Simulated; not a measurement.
# TlNp3, r2SCAN: a self-consistent calculation at fixed positions

Program: an electronic-structure code (development build), plane waves with its own PAW datasets. The cell matches entry 1522519 of the Crystallography Open Database, at 1.006 times its volume per atom.

## Input

Lengths are in Å, energies in eV and positions fractional. Keys for the starting density, mixing and convergence are left out.

```yaml
crystal:
  lattice:
    - [4.7219164, 0.0, 0.0]
    - [0.0, 4.7219164, 0.0]
    - [0.0, 0.0, 4.7219164]
  atoms:
    - { symbol: Tl, position: [0.0, 0.0, 0.0], spin: 0.0 }
    - { symbol: Np, position: [0.0, 0.5, 0.5], spin: 3.0 }
    - { symbol: Np, position: [0.5, 0.0, 0.5], spin: 3.0 }
    - { symbol: Np, position: [0.5, 0.5, 0.0], spin: 3.0 }
kpoints:
  mp_grid: { grid: [4, 4, 4], shift: [0.0, 0.0, 0.0] }
magnetization:
  spin_polarized: true
scf:
  occupations: { method: tetrahedron }
hamiltonian:
  pseudopotentials: { kind: paw }
  xc: r2scan
basis:
  ecutwfc: 500
```

## Result

- Free energy: -55174.9837 eV per cell, -13793.7459 eV per atom (its zero depends on the PAW datasets)
- Valence electrons: 58
- k-points at the start of the run: 36 (the crystal's symmetry wasn't imposed)
- Spin: collinear
- Total spin moment of the cell: about 14.0 μB

Electrons near each atom are the smooth valence density's integral over a sphere (radii in Å: Tl 1.40, Np 1.40). The spheres may overlap, only waves up to 11 Å⁻¹ are summed, and the values aren't ionic charges. The spin moments are the program's own, from other spheres that don't overlap.

| Atom | Electrons | Spin moment, μB |
|---|---|---|
| Tl 1 | 11.56 | -0.14 |
| Np 2 | 12.21 | 4.22 |
| Np 3 | 12.21 | 4.22 |
| Np 4 | 12.21 | 4.22 |

Long-wave Fourier components of the smooth valence density, as the integral over the cell of the density times exp(-iG·r), in electrons:

| h k l | d, Å | Re | Im |
|---|---|---|---|
| 0 0 1 | 4.722 | -0.50 | 0.00 |
| 0 1 0 | 4.722 | -0.50 | 0.00 |
| 1 0 0 | 4.722 | -0.50 | 0.00 |
| 0 1 1 | 3.339 | 0.33 | 0.00 |
| 0 1 -1 | 3.339 | 0.32 | 0.00 |
| 1 0 1 | 3.339 | 0.33 | 0.00 |
| 1 0 -1 | 3.339 | 0.32 | 0.00 |
| 1 1 0 | 3.339 | 0.32 | 0.00 |
| 1 -1 0 | 3.339 | 0.33 | 0.00 |
| 1 1 1 | 2.726 | 23.0 | 0.00 |
| 1 1 -1 | 2.726 | 23.0 | 0.00 |
| 1 -1 1 | 2.726 | 23.0 | 0.00 |
| 1 -1 -1 | 2.726 | 23.0 | 0.00 |
| 0 0 2 | 2.361 | 18.0 | 0.00 |

This state isn't known to be the ground state. An open f shell has many self-consistent states, and a run often ends in a higher one.
